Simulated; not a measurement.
# Sm2N2, r2SCAN +U with spin-orbit coupling: a self-consistent calculation at fixed positions

Program: an electronic-structure code (development build), plane waves with its own PAW datasets. The cell is strained, with displaced atoms. It was generated, and needn't be a real material.

## Input

Lengths are in Å, energies in eV and positions fractional. Keys for the starting density, mixing and convergence are left out.

```yaml
crystal:
  lattice:
    - [-2.499214, 4.945615, 2.649183]
    - [2.522559, 0.059594, 2.553342]
    - [2.570014, 2.502139, 0.012139]
  atoms:
    - { symbol: Sm, position: [0.001994, 0.000968, 0.008445], spin: 5, spin_axis: [-0.40691, 0.80522, 0.43133] }
    - { symbol: Sm, position: [0.490766, 0.486035, 0.022119], spin: 5, spin_axis: [-0.40691, 0.80522, 0.43133] }
    - { symbol: "N", position: [0.260357, 0.758518, 0.496685] }
    - { symbol: "N", position: [0.756651, 0.253122, 0.48553] }
kpoints:
  mp_grid: { grid: [3, 6, 6], shift: [0.5, 0.5, 0.5] }
magnetization:
  noncollinear: true
  spin_orbit: true
scf:
  occupations: { method: fermi_dirac }
hamiltonian:
  pseudopotentials: { kind: paw_fr }
  xc: r2scan
  hubbard:
    sites: [{ species: Sm, l: f, u: 7.97, j: 0.68 }]
    projectors: all-electron-ortho-atomic
basis:
  ecutwfc: 500
```

## Result

- Free energy: -17256.1247 eV per cell, -4314.0312 eV per atom (its zero depends on the PAW datasets)
- Energy extrapolated to zero smearing: -17256.1231 eV per cell
- Valence electrons: 42
- k-points at the start of the run: 108
- Spin: spinor wavefunctions
- Total spin moment of the cell: about (-4.0, 8.0, 4.3) μB

Electrons near each atom are the smooth valence density's integral over a sphere (radii in Å: Sm 1.40, N 1.02). The spheres may overlap, only waves up to 11 Å⁻¹ are summed, and the values aren't ionic charges. The spin moments are the program's own, under a smooth weight round each atom that overlaps its neighbours', so an atom can show some of a neighbour's spin and they needn't add up to the total.

| Atom | Electrons | Spin moment (x, y, z), μB |
|---|---|---|
| Sm 1 | 13.65 | -1.93, 3.82, 2.05 |
| Sm 2 | 13.68 | -1.93, 3.82, 2.05 |
| N 3 | 4.86 | 0.02, -0.03, -0.02 |
| N 4 | 4.81 | 0.03, -0.05, -0.03 |

Eigenvalues of the Hubbard occupation matrices (spin and orbital together):

- Sm 1 4f: 0.00 0.00 0.00 0.00 0.01 0.01 0.01 0.01 0.02 0.99 0.99 0.99 0.99 0.99
- Sm 2 4f: 0.00 0.00 0.00 0.01 0.01 0.01 0.01 0.01 0.02 0.99 0.99 0.99 0.99 0.99

Long-wave Fourier components of the smooth valence density, as the integral over the cell of the density times exp(-iG·r), in electrons:

| h k l | d, Å | Re | Im |
|---|---|---|---|
| 1 0 0 | 5.862 | -0.09 | -0.90 |
| 0 1 1 | 3.074 | -0.40 | -0.09 |
| 0 1 0 | 3.046 | 0.15 | -0.81 |
| 1 0 1 | 3.002 | 0.34 | 0.14 |
| 1 1 1 | 2.951 | 9.91 | -0.31 |
| 0 0 1 | 2.931 | 9.77 | -2.01 |
| 2 0 0 | 2.931 | 9.81 | 1.52 |
| 1 -1 0 | 2.858 | 9.61 | -0.18 |
| 1 1 0 | 2.571 | 20.6 | 0.35 |
| 1 -1 -1 | 2.540 | 20.3 | 0.65 |
| 2 0 1 | 2.471 | 19.6 | -0.99 |
| 1 0 -1 | 2.357 | -0.01 | -0.99 |
| 2 1 1 | 2.344 | 0.39 | -0.99 |
| 2 -1 0 | 2.263 | 0.03 | -0.28 |

This state isn't known to be the ground state. An open f shell has many self-consistent states, and a run often ends in a higher one.
